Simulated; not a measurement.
# P4Rb4Ag2, r2SCAN: a self-consistent calculation at fixed positions

Program: an electronic-structure code (development build), plane waves with its own PAW datasets. The cell is a known structure type with other elements put in, then strained and with its atoms displaced. It was generated, and needn't be a real material.

## Input

Lengths are in Å, energies in eV and positions fractional. Keys for the starting density, mixing and convergence are left out.

```yaml
crystal:
  lattice:
    - [6.631166, 0.084984, -0.118863]
    - [3.222656, -7.339899, -0.041757]
    - [0.110352, 0.015007, -6.371345]
  atoms:
    - { symbol: P, position: [0.272227, 0.76988, 0.760039] }
    - { symbol: P, position: [0.728169, 0.232424, 0.248727] }
    - { symbol: P, position: [0.077344, 0.221385, 0.233211] }
    - { symbol: P, position: [0.923804, 0.782221, 0.746884] }
    - { symbol: Rb, position: [0.404678, 0.166414, 0.719931] }
    - { symbol: Rb, position: [0.59135, 0.816246, 0.28114] }
    - { symbol: Ag, position: [0.022426, 0.000192, 0.00588] }
    - { symbol: Ag, position: [0.004809, 0.003383, 0.511897] }
    - { symbol: Rb, position: [0.722679, 0.571298, 0.748519] }
    - { symbol: Rb, position: [0.311251, 0.407342, 0.244399] }
kpoints:
  mp_grid: { grid: [3, 3, 3], shift: [0.5, 0.5, 0.0] }
magnetization:
  spin_polarized: false
scf:
  occupations: { method: cold, width: 0.0161 }
  lower_state_search: "off"
hamiltonian:
  pseudopotentials: { kind: paw }
  xc: r2scan
total_charge: -1
basis:
  ecutwfc: 500
```

## Result

- Free energy: -31348.6100 eV per cell, -3134.8610 eV per atom (its zero depends on the PAW datasets)
- Energy extrapolated to zero smearing: -31348.6098 eV per cell
- Valence electrons: 95
- k-points at the start of the run: 14
- Spin: not polarised

Electrons near each atom are the smooth valence density's integral over a sphere (radii in Å: P 1.39, Rb 1.40, Ag 1.40). The spheres may overlap, only waves up to 11 Å⁻¹ are summed, and the values aren't ionic charges.

| Atom | Electrons |
|---|---|
| P 1 | 4.61 |
| P 2 | 4.61 |
| P 3 | 4.69 |
| P 4 | 4.66 |
| Rb 5 | 7.48 |
| Rb 6 | 7.47 |
| Ag 7 | 18.20 |
| Ag 8 | 18.13 |
| Rb 9 | 7.65 |
| Rb 10 | 7.70 |

Long-wave Fourier components of the smooth valence density, as its integral over the cell times exp(-iG·r), in electrons:

| h k l | d, Å | Re | Im |
|---|---|---|---|
| 0 1 0 | 7.380 | 31.6 | -0.94 |
| 0 0 1 | 6.368 | -1.89 | 0.67 |
| 1 0 0 | 6.103 | 24.1 | -2.64 |
| 1 1 0 | 5.989 | 23.6 | -3.99 |
| 0 1 -1 | 4.831 | 8.09 | -1.10 |
| 0 1 1 | 4.812 | -10.3 | 0.76 |
| 1 0 1 | 4.483 | 0.20 | -0.45 |
| 1 1 1 | 4.430 | 3.41 | -1.63 |
| 1 0 -1 | 4.333 | 3.62 | -4.22 |
| 1 1 -1 | 4.299 | 0.49 | -1.23 |
| 1 -1 0 | 3.999 | 36.5 | -3.68 |
| 1 2 0 | 3.904 | 33.5 | -2.83 |
| 0 2 0 | 3.690 | 18.0 | -0.40 |
| 1 -1 1 | 3.425 | 19.2 | -2.42 |

This state isn't known to be the ground state.
